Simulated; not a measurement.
# O4S2Sc4, r2SCAN: a self-consistent calculation at fixed positions

Program: an electronic-structure code (development build), plane waves with its own PAW datasets. The cell is a slab in vacuum. It was generated, and needn't be a real material.

## Input

Lengths are in Å, energies in eV and positions fractional. Keys for the starting density, mixing and convergence are left out.

```yaml
crystal:
  lattice:
    - [3.544968, 0.0, 0.0]
    - [1.46104, 13.141507, 0.0]
    - [0.0, 0.0, 12.912792]
  atoms:
    - { symbol: O, position: [0.628414, 0.98697, 0.151852] }
    - { symbol: O, position: [0.900602, 0.459195, 0.129754] }
    - { symbol: O, position: [0.372041, 0.568047, 0.018677] }
    - { symbol: O, position: [0.070641, 0.128102, 0.209742] }
    - { symbol: S, position: [0.312101, 0.789688, 0.131522] }
    - { symbol: S, position: [0.084538, 0.24883, 0.023426] }
    - { symbol: Sc, position: [0.57796, 0.12142, 0.137592] }
    - { symbol: Sc, position: [0.822564, 0.615216, 0.092384] }
    - { symbol: Sc, position: [0.471166, 0.396937, 0.065573] }
    - { symbol: Sc, position: [0.691036, 0.897214, 0.02714] }
kpoints:
  mp_grid: { grid: [5, 2, 1], shift: [0.0, 0.5, 0.0] }
magnetization:
  spin_polarized: false
scf:
  occupations: { method: fermi_dirac }
  lower_state_search: "off"
hamiltonian:
  pseudopotentials: { kind: paw }
  xc: r2scan
basis:
  ecutwfc: 500
```

## Result

- Free energy: -12658.9244 eV per cell, -1265.8924 eV per atom (its zero depends on the PAW datasets)
- Energy extrapolated to zero smearing: -12658.8355 eV per cell
- Valence electrons: 80
- k-points at the start of the run: 5
- Spin: not polarised

Electrons near each atom are the smooth valence density's integral over a sphere (radii in Å: O 0.95, S 1.32, Sc 1.40). The spheres may overlap, only waves up to 11 Å⁻¹ are summed, and the values aren't ionic charges.

| Atom | Electrons |
|---|---|
| O 1 | 5.70 |
| O 2 | 5.69 |
| O 3 | 5.65 |
| O 4 | 5.61 |
| S 5 | 5.27 |
| S 6 | 5.30 |
| Sc 7 | 10.39 |
| Sc 8 | 9.58 |
| Sc 9 | 9.52 |
| Sc 10 | 9.56 |

Long-wave Fourier components of the smooth valence density, as its integral over the cell times exp(-iG·r), in electrons:

| h k l | d, Å | Re | Im |
|---|---|---|---|
| 0 1 0 | 13.142 | 0.17 | -3.55 |
| 0 0 1 | 12.913 | 60.0 | -40.7 |
| 0 1 1 | 9.210 | -9.44 | -4.67 |
| 0 1 -1 | 9.210 | -0.59 | 5.02 |
| 0 2 0 | 6.571 | 11.2 | -4.75 |
| 0 0 2 | 6.456 | 20.0 | -49.7 |
| 0 2 1 | 5.856 | 0.09 | -5.67 |
| 0 2 -1 | 5.856 | 16.3 | 8.24 |
| 0 1 2 | 5.795 | -14.0 | 6.25 |
| 0 1 -2 | 5.795 | -10.4 | 4.88 |
| 0 2 2 | 4.605 | -3.43 | 1.44 |
| 0 2 -2 | 4.605 | 6.46 | 20.0 |
| 0 3 0 | 4.380 | -8.16 | 0.94 |
| 0 0 3 | 4.304 | -5.97 | -30.9 |

This state isn't known to be the ground state.
